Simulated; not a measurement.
# As4Zr4, PBE: a self-consistent calculation at fixed positions

Program: an electronic-structure code (development build), plane waves with its own PAW datasets. The cell is a known structure type with other elements put in, then strained and with its atoms displaced. It was generated, and needn't be a real material.

## Input

Lengths are in Å, energies in eV and positions fractional. Keys for the starting density, mixing and convergence are left out.

```yaml
crystal:
  lattice:
    - [1.803485, 3.223571, -0.115953]
    - [-1.773496, 3.206257, -0.029877]
    - [-0.290064, -0.283726, 12.492675]
  atoms:
    - { symbol: As, position: [0.986585, 0.006781, 0.002053] }
    - { symbol: As, position: [0.003571, 0.004193, 0.50526] }
    - { symbol: As, position: [0.322798, 0.343295, 0.754974] }
    - { symbol: As, position: [0.631377, 0.687741, 0.244177] }
    - { symbol: Zr, position: [0.326667, 0.348647, 0.128421] }
    - { symbol: Zr, position: [0.641853, 0.676946, 0.619748] }
    - { symbol: Zr, position: [0.33133, 0.320935, 0.373563] }
    - { symbol: Zr, position: [0.669304, 0.658366, 0.876686] }
kpoints:
  mp_grid: { grid: [6, 6, 2], shift: [0.5, 0.0, 0.0] }
magnetization:
  spin_polarized: false
scf:
  occupations: { method: fermi_dirac }
  lower_state_search: "off"
hamiltonian:
  pseudopotentials: { kind: paw }
  xc: pbe
basis:
  ecutwfc: 420
```

## Result

- Free energy: -36166.8368 eV per cell, -4520.8546 eV per atom (its zero depends on the PAW datasets)
- Energy extrapolated to zero smearing: -36166.7769 eV per cell
- Valence electrons: 108
- k-points at the start of the run: 36
- Spin: not polarised

Electrons near each atom are the smooth valence density's integral over a sphere (radii in Å: As 1.40, Zr 1.40). The spheres may overlap, only waves up to 11 Å⁻¹ are summed, and the values aren't ionic charges.

| Atom | Electrons |
|---|---|
| As 1 | 14.61 |
| As 2 | 14.70 |
| As 3 | 14.58 |
| As 4 | 14.70 |
| Zr 5 | 10.42 |
| Zr 6 | 10.37 |
| Zr 7 | 10.27 |
| Zr 8 | 10.35 |

Long-wave Fourier components of the smooth valence density, as its integral over the cell times exp(-iG·r), in electrons:

| h k l | d, Å | Re | Im |
|---|---|---|---|
| 0 0 1 | 12.473 | 0.72 | -0.30 |
| 0 0 2 | 6.236 | 0.24 | -1.36 |
| 0 0 3 | 4.157 | -3.02 | 1.97 |
| 1 1 0 | 3.212 | -0.95 | -1.06 |
| 1 1 -1 | 3.145 | 2.99 | 1.24 |
| 1 0 0 | 3.134 | -3.83 | -1.72 |
| 0 0 4 | 3.118 | 16.6 | -1.95 |
| 0 1 0 | 3.113 | -1.38 | 0.36 |
| 1 0 -1 | 3.086 | -1.61 | -0.73 |
| 1 1 1 | 3.078 | -3.01 | 1.48 |
| 0 1 1 | 3.034 | 1.90 | -1.30 |
| 0 1 -1 | 3.007 | -4.62 | 1.26 |
| 1 0 1 | 2.995 | 2.60 | 3.50 |
| 1 1 -2 | 2.910 | 29.8 | 1.50 |

This state isn't known to be the ground state.
